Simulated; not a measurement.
# Ir3SmSn, PBE: a self-consistent calculation at fixed positions

Program: an electronic-structure code (development build), plane waves with its own PAW datasets. The cell is a known structure type with other elements put in, then strained and with its atoms displaced. It was generated, and needn't be a real material.

## Input

Lengths are in Å, energies in eV and positions fractional. Keys for the starting density, mixing and convergence are left out.

```yaml
crystal:
  lattice:
    - [4.575537, -0.001152, -0.001045]
    - [-0.001152, 4.572346, -0.000648]
    - [-0.001045, -0.000648, 4.569721]
  atoms:
    - { symbol: Ir, position: [0.011094, 0.495091, 0.498695] }
    - { symbol: Ir, position: [0.497217, 0.996132, 0.475022] }
    - { symbol: Ir, position: [0.509676, 0.479163, 0.033594] }
    - { symbol: Sm, position: [0.003199, 0.982558, 0.98395] }
    - { symbol: Sn, position: [0.479803, 0.511957, 0.509228] }
kpoints:
  mp_grid: { grid: [4, 4, 4], shift: [0.5, 0.0, 0.0] }
magnetization:
  spin_polarized: false
scf:
  occupations: { method: fermi_dirac }
  lower_state_search: "off"
hamiltonian:
  pseudopotentials: { kind: paw }
  xc: pbe
basis:
  ecutwfc: 420
```

## Result

- Free energy: -50063.4547 eV per cell, -10012.6909 eV per atom (its zero depends on the PAW datasets)
- Energy extrapolated to zero smearing: -50063.0111 eV per cell
- Valence electrons: 81
- k-points at the start of the run: 32
- Spin: not polarised

Electrons near each atom are the smooth valence density's integral over a sphere (radii in Å: Ir 1.40, Sm 1.40, Sn 1.40). The spheres may overlap, only waves up to 11 Å⁻¹ are summed, and the values aren't ionic charges.

| Atom | Electrons |
|---|---|
| Ir 1 | 16.30 |
| Ir 2 | 16.25 |
| Ir 3 | 16.27 |
| Sm 4 | 13.60 |
| Sn 5 | 14.27 |

Long-wave Fourier components of the smooth valence density, as its integral over the cell times exp(-iG·r), in electrons:

| h k l | d, Å | Re | Im |
|---|---|---|---|
| 1 0 0 | 4.575 | -12.2 | -1.98 |
| 0 1 0 | 4.572 | -12.2 | 0.28 |
| 0 0 1 | 4.570 | -12.5 | -3.21 |
| 1 -1 0 | 3.235 | 6.76 | -0.31 |
| 1 0 -1 | 3.234 | 6.99 | -1.78 |
| 1 1 0 | 3.233 | 7.10 | 2.01 |
| 0 1 -1 | 3.233 | 7.87 | -2.04 |
| 1 0 1 | 3.233 | 7.36 | 6.79 |
| 0 1 1 | 3.232 | 7.08 | 0.12 |
| 1 -1 -1 | 2.640 | 26.2 | -5.75 |
| 1 -1 1 | 2.640 | 25.5 | -4.23 |
| 1 1 -1 | 2.640 | 25.9 | 0.14 |
| 1 1 1 | 2.639 | 25.9 | 1.63 |
| 2 0 0 | 2.288 | 33.6 | -0.33 |

This state isn't known to be the ground state.
